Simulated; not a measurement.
# Ba, r2SCAN: a self-consistent calculation at fixed positions

Program: an electronic-structure code (development build), plane waves with its own PAW datasets. The system is an isolated atom, molecule or cluster in a periodic box.

## Input

Lengths are in Å, energies in eV and positions fractional. Keys for the starting density, mixing and convergence are left out.

```yaml
crystal:
  lattice:
    - [9.629582, 0.0, 0.0]
    - [0.0, 9.277396, 0.0]
    - [0.0, 0.0, 9.94785]
  atoms:
    - { symbol: Ba, position: [0.983014, 0.979975, 0.847611] }
kpoints:
  mp_grid: { grid: [1, 1, 1], shift: [0.0, 0.0, 0.0] }
magnetization:
  spin_polarized: false
scf:
  occupations: { method: gaussian, width: 0.1374 }
  lower_state_search: "off"
hamiltonian:
  pseudopotentials: { kind: paw }
  xc: r2scan
basis:
  ecutwfc: 500
```

## Result

- Free energy: -5962.6054 eV per cell, -5962.6054 eV per atom (its zero depends on the PAW datasets)
- Energy extrapolated to zero smearing: -5962.6054 eV per cell
- Valence electrons: 10
- k-points at the start of the run: 1
- Spin: not polarised

Electrons near each atom are the smooth valence density's integral over a sphere (radii in Å: Ba 1.40). The spheres may overlap, only waves up to 11 Å⁻¹ are summed, and the values aren't ionic charges.

| Atom | Electrons |
|---|---|
| Ba 1 | 7.18 |

Long-wave Fourier components of the smooth valence density, as its integral over the cell times exp(-iG·r), in electrons:

| h k l | d, Å | Re | Im |
|---|---|---|---|
| 0 0 1 | 9.948 | 4.95 | 7.03 |
| 1 0 0 | 9.630 | 8.45 | 0.91 |
| 0 1 0 | 9.277 | 8.31 | 1.05 |
| 1 0 1 | 6.919 | 3.63 | 6.55 |
| 1 0 -1 | 6.919 | 4.94 | -5.63 |
| 0 1 1 | 6.785 | 3.47 | 6.54 |
| 0 1 -1 | 6.785 | 4.99 | -5.47 |
| 1 1 0 | 6.681 | 7.14 | 1.69 |
| 1 -1 0 | 6.681 | 7.33 | -0.14 |
| 1 1 1 | 5.546 | 2.45 | 6.11 |
| 1 1 -1 | 5.546 | 4.93 | -4.37 |
| 1 -1 1 | 5.546 | 3.89 | 5.31 |
| 1 -1 -1 | 5.546 | 3.69 | -5.45 |
| 0 0 2 | 4.974 | -2.07 | 5.78 |

This state isn't known to be the ground state.
